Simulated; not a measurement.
# Si2Ir2Nd, PBE: a self-consistent calculation at fixed positions

Program: an electronic-structure code (development build), plane waves with its own PAW datasets. The cell is strained, with displaced atoms. It was generated, and needn't be a real material.

## Input

Lengths are in Å, energies in eV and positions fractional. Keys for the starting density, mixing and convergence are left out.

```yaml
crystal:
  lattice:
    - [0.010182, 3.964365, 0.059607]
    - [4.142156, 0.010182, 0.000255]
    - [2.075853, 1.913481, -5.172271]
  atoms:
    - { symbol: Si, position: [0.398846, 0.3529, 0.237645] }
    - { symbol: Si, position: [0.637582, 0.627539, 0.724491] }
    - { symbol: Ir, position: [0.736042, 0.244243, 0.485844] }
    - { symbol: Ir, position: [0.264452, 0.75941, 0.508913] }
    - { symbol: Nd, position: [0.007036, 0.026617, 0.973627] }
kpoints:
  mp_grid: { grid: [5, 5, 4], shift: [0.5, 0.0, 0.0] }
magnetization:
  spin_polarized: false
scf:
  occupations: { method: fermi_dirac }
  lower_state_search: "off"
hamiltonian:
  pseudopotentials: { kind: paw }
  xc: pbe
basis:
  ecutwfc: 420
```

## Result

- Free energy: -32476.0450 eV per cell, -6495.2090 eV per atom (its zero depends on the PAW datasets)
- Energy extrapolated to zero smearing: -32475.7541 eV per cell
- Valence electrons: 56
- k-points at the start of the run: 51
- Spin: not polarised

Electrons near each atom are the smooth valence density's integral over a sphere (radii in Å: Si 1.40, Ir 1.40, Nd 1.40). The spheres may overlap, only waves up to 11 Å⁻¹ are summed, and the values aren't ionic charges.

| Atom | Electrons |
|---|---|
| Si 1 | 4.00 |
| Si 2 | 4.27 |
| Ir 3 | 16.33 |
| Ir 4 | 16.37 |
| Nd 5 | 11.56 |

Long-wave Fourier components of the smooth valence density, as the integral over the cell of the density times exp(-iG·r), in electrons:

| h k l | d, Å | Re | Im |
|---|---|---|---|
| 0 0 1 | 5.200 | -17.9 | 1.26 |
| 0 1 0 | 3.848 | 7.17 | -1.61 |
| 0 1 1 | 3.848 | 2.92 | -0.55 |
| 1 0 0 | 3.740 | 3.58 | -0.06 |
| 1 0 1 | 3.668 | 9.74 | 1.05 |
| 1 1 1 | 2.871 | -10.7 | -0.20 |
| 1 -1 0 | 2.856 | -11.1 | 0.20 |
| 0 1 -1 | 2.659 | 6.82 | -1.89 |
| 0 1 2 | 2.659 | 9.81 | 1.27 |
| 1 0 -1 | 2.648 | 6.62 | -1.37 |
| 0 0 2 | 2.600 | 20.3 | 1.91 |
| 1 0 2 | 2.572 | 2.06 | 1.48 |
| 1 1 0 | 2.536 | 21.2 | -1.27 |
| 1 -1 -1 | 2.526 | 21.4 | -0.34 |

This state isn't known to be the ground state. Spin polarisation was switched off, and a magnetic state may lie much lower.
